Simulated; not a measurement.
# VF6Cs2Tl, r2SCAN: a self-consistent calculation at fixed positions

Program: an electronic-structure code (development build), plane waves with its own PAW datasets. The cell matches entry 1534151 of the Crystallography Open Database, at 1.034 times its volume per atom.

## Input

Lengths are in Å, energies in eV and positions fractional. Keys for the starting density, mixing and convergence are left out.

```yaml
crystal:
  lattice:
    - [0.0, 4.669352, 4.669352]
    - [4.669352, 0.0, 4.669352]
    - [4.669352, 4.669352, 0.0]
  atoms:
    - { symbol: V, position: [0.0, 0.0, 0.0] }
    - { symbol: F, position: [0.79, 0.21, 0.21] }
    - { symbol: F, position: [0.21, 0.79, 0.21] }
    - { symbol: F, position: [0.21, 0.79, 0.79] }
    - { symbol: F, position: [0.79, 0.21, 0.79] }
    - { symbol: F, position: [0.21, 0.21, 0.79] }
    - { symbol: F, position: [0.79, 0.79, 0.21] }
    - { symbol: Cs, position: [0.25, 0.25, 0.25] }
    - { symbol: Cs, position: [0.75, 0.75, 0.75] }
    - { symbol: Tl, position: [0.5, 0.5, 0.5] }
kpoints:
  mp_grid: { grid: [4, 4, 4], shift: [0.0, 0.0, 0.0] }
magnetization:
  spin_polarized: false
scf:
  occupations: { method: fermi_dirac }
  lower_state_search: "off"
hamiltonian:
  pseudopotentials: { kind: paw }
  xc: r2scan
basis:
  ecutwfc: 500
```

## Result

- Free energy: -30616.8793 eV per cell, -3061.6879 eV per atom (its zero depends on the PAW datasets)
- Energy extrapolated to zero smearing: -30616.6895 eV per cell
- Valence electrons: 86
- k-points at the start of the run: 8
- Spin: not polarised

Electrons near each atom are the smooth valence density's integral over a sphere (radii in Å: V 1.40, F 0.96, Cs 1.40, Tl 1.40). The spheres may overlap, only waves up to 11 Å⁻¹ are summed, and the values aren't ionic charges.

| Atom | Electrons |
|---|---|
| V 1 | 12.77 |
| F 2 | 6.73 |
| F 3 | 6.73 |
| F 4 | 6.73 |
| F 5 | 6.73 |
| F 6 | 6.73 |
| F 7 | 6.73 |
| Cs 8 | 6.68 |
| Cs 9 | 6.68 |
| Tl 10 | 11.14 |

Long-wave Fourier components of the smooth valence density, as its integral over the cell times exp(-iG·r), in electrons:

| h k l | d, Å | Re | Im |
|---|---|---|---|
| 0 0 1 | 5.392 | 10.4 | 0.00 |
| 0 1 0 | 5.392 | 10.4 | 0.00 |
| 1 0 0 | 5.392 | 10.4 | 0.00 |
| 1 1 1 | 5.392 | 10.4 | 0.00 |
| 0 1 1 | 4.669 | 23.5 | 0.00 |
| 1 0 1 | 4.669 | 23.5 | 0.00 |
| 1 1 0 | 4.669 | 23.5 | 0.00 |
| 1 2 1 | 3.302 | 14.7 | 0.00 |
| 2 1 1 | 3.302 | 14.7 | 0.00 |
| 0 1 -1 | 3.302 | 14.7 | 0.00 |
| 1 0 -1 | 3.302 | 14.7 | 0.00 |
| 1 1 2 | 3.302 | 14.7 | 0.00 |
| 1 -1 0 | 3.302 | 14.7 | 0.00 |
| 0 1 2 | 2.816 | -0.69 | 0.00 |

This state isn't known to be the ground state.
